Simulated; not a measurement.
# Au6In2, PBE: a self-consistent calculation at fixed positions

Program: an electronic-structure code (development build), plane waves with its own PAW datasets. The cell is strained, with displaced atoms. It was generated, and needn't be a real material.

## Input

Lengths are in Å, energies in eV and positions fractional. Keys for the starting density, mixing and convergence are left out.

```yaml
crystal:
  lattice:
    - [5.91337, 0.032984, -0.13439]
    - [0.026696, 4.625321, 0.037447]
    - [-0.118439, 0.040777, 5.120333]
  atoms:
    - { symbol: Au, position: [0.006722, 0.501899, 0.625429] }
    - { symbol: Au, position: [0.483718, 0.031672, 0.31272] }
    - { symbol: In, position: [0.977328, 0.019164, 0.321945] }
    - { symbol: In, position: [0.550193, 0.530306, 0.679616] }
    - { symbol: Au, position: [0.256113, 0.978698, 0.811488] }
    - { symbol: Au, position: [0.73328, 0.989852, 0.783366] }
    - { symbol: Au, position: [0.769862, 0.492404, 0.194149] }
    - { symbol: Au, position: [0.253449, 0.541964, 0.173359] }
kpoints:
  mp_grid: { grid: [3, 4, 4], shift: [0.5, 0.5, 0.0] }
magnetization:
  spin_polarized: false
scf:
  occupations: { method: fermi_dirac }
  lower_state_search: "off"
hamiltonian:
  pseudopotentials: { kind: paw }
  xc: pbe
basis:
  ecutwfc: 420
```

## Result

- Free energy: -90090.6582 eV per cell, -11261.3323 eV per atom (its zero depends on the PAW datasets)
- Energy extrapolated to zero smearing: -90090.6032 eV per cell
- Valence electrons: 140
- k-points at the start of the run: 24
- Spin: not polarised

Electrons near each atom are the smooth valence density's integral over a sphere (radii in Å: Au 1.40, In 1.40). The spheres may overlap, only waves up to 11 Å⁻¹ are summed, and the values aren't ionic charges.

| Atom | Electrons |
|---|---|
| Au 1 | 18.02 |
| Au 2 | 17.94 |
| In 3 | 11.65 |
| In 4 | 11.69 |
| Au 5 | 17.90 |
| Au 6 | 18.03 |
| Au 7 | 18.05 |
| Au 8 | 17.92 |

Long-wave Fourier components of the smooth valence density, as its integral over the cell times exp(-iG·r), in electrons:

| h k l | d, Å | Re | Im |
|---|---|---|---|
| 1 0 0 | 5.908 | -0.17 | 2.35 |
| 0 0 1 | 5.116 | -4.22 | -2.11 |
| 0 1 0 | 4.625 | 0.20 | 4.13 |
| 1 0 -1 | 3.959 | -2.52 | -8.63 |
| 1 0 1 | 3.782 | -7.03 | -1.25 |
| 1 1 0 | 3.663 | -8.88 | -2.67 |
| 1 -1 0 | 3.621 | -17.8 | -2.43 |
| 0 1 1 | 3.459 | -3.44 | 15.0 |
| 0 1 -1 | 3.403 | 6.24 | -9.22 |
| 1 -1 -1 | 3.014 | 5.70 | -4.31 |
| 1 1 -1 | 3.000 | 5.27 | 1.16 |
| 1 1 1 | 2.957 | 10.3 | -1.50 |
| 2 0 0 | 2.954 | -9.58 | 0.92 |
| 1 -1 1 | 2.900 | 0.97 | 4.20 |

This state isn't known to be the ground state.
